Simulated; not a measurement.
# Sn4Hf4, r2SCAN: a self-consistent calculation at fixed positions

Program: an electronic-structure code (development build), plane waves with its own PAW datasets. The cell is strained, with displaced atoms. It was generated, and needn't be a real material.

## Input

Lengths are in Å, energies in eV and positions fractional. Keys for the starting density, mixing and convergence are left out.

```yaml
crystal:
  lattice:
    - [5.731927, 0.040994, -0.006761]
    - [0.040994, 5.62191, 0.035126]
    - [-0.006761, 0.035126, 5.70093]
  atoms:
    - { symbol: Sn, position: [0.722204, 0.874605, 0.85452] }
    - { symbol: Sn, position: [0.626871, 0.199535, 0.394883] }
    - { symbol: Sn, position: [0.345488, 0.542391, 0.141963] }
    - { symbol: Sn, position: [0.116883, 0.276304, 0.716819] }
    - { symbol: Hf, position: [0.162939, 0.142052, 0.1746] }
    - { symbol: Hf, position: [0.289647, 0.832312, 0.682531] }
    - { symbol: Hf, position: [0.671513, 0.404448, 0.862731] }
    - { symbol: Hf, position: [0.826046, 0.627892, 0.314389] }
kpoints:
  mp_grid: { grid: [3, 3, 3], shift: [0.5, 0.5, 0.5] }
magnetization:
  spin_polarized: false
scf:
  occupations: { method: fermi_dirac }
  lower_state_search: "off"
hamiltonian:
  pseudopotentials: { kind: paw }
  xc: r2scan
basis:
  ecutwfc: 500
```

## Result

- Free energy: -87084.6846 eV per cell, -10885.5856 eV per atom (its zero depends on the PAW datasets)
- Energy extrapolated to zero smearing: -87084.6069 eV per cell
- Valence electrons: 160
- k-points at the start of the run: 14
- Spin: not polarised

Electrons near each atom are the smooth valence density's integral over a sphere (radii in Å: Sn 1.40, Hf 1.40). The spheres may overlap, only waves up to 11 Å⁻¹ are summed, and the values aren't ionic charges.

| Atom | Electrons |
|---|---|
| Sn 1 | 12.52 |
| Sn 2 | 12.46 |
| Sn 3 | 12.70 |
| Sn 4 | 12.54 |
| Hf 5 | 24.02 |
| Hf 6 | 23.92 |
| Hf 7 | 24.19 |
| Hf 8 | 23.88 |

Long-wave Fourier components of the smooth valence density, as the integral over the cell of the density times exp(-iG·r), in electrons:

| h k l | d, Å | Re | Im |
|---|---|---|---|
| 1 0 0 | 5.731 | -2.23 | 1.20 |
| 0 0 1 | 5.701 | 9.81 | 1.30 |
| 0 1 0 | 5.621 | -10.4 | -5.77 |
| 1 0 -1 | 4.047 | -5.82 | 16.6 |
| 1 1 0 | 4.043 | 2.52 | -33.8 |
| 1 0 1 | 4.037 | -1.58 | -14.0 |
| 0 1 1 | 4.028 | -15.5 | -4.32 |
| 1 -1 0 | 3.985 | 10.4 | -25.7 |
| 0 1 -1 | 3.978 | 0.10 | -19.7 |
| 1 1 1 | 3.309 | 15.8 | 21.4 |
| 1 1 -1 | 3.286 | -1.37 | -30.4 |
| 1 -1 -1 | 3.282 | 30.8 | 34.9 |
| 1 -1 1 | 3.250 | 13.4 | -20.7 |
| 2 0 0 | 2.866 | -51.0 | -18.3 |

This state isn't known to be the ground state.
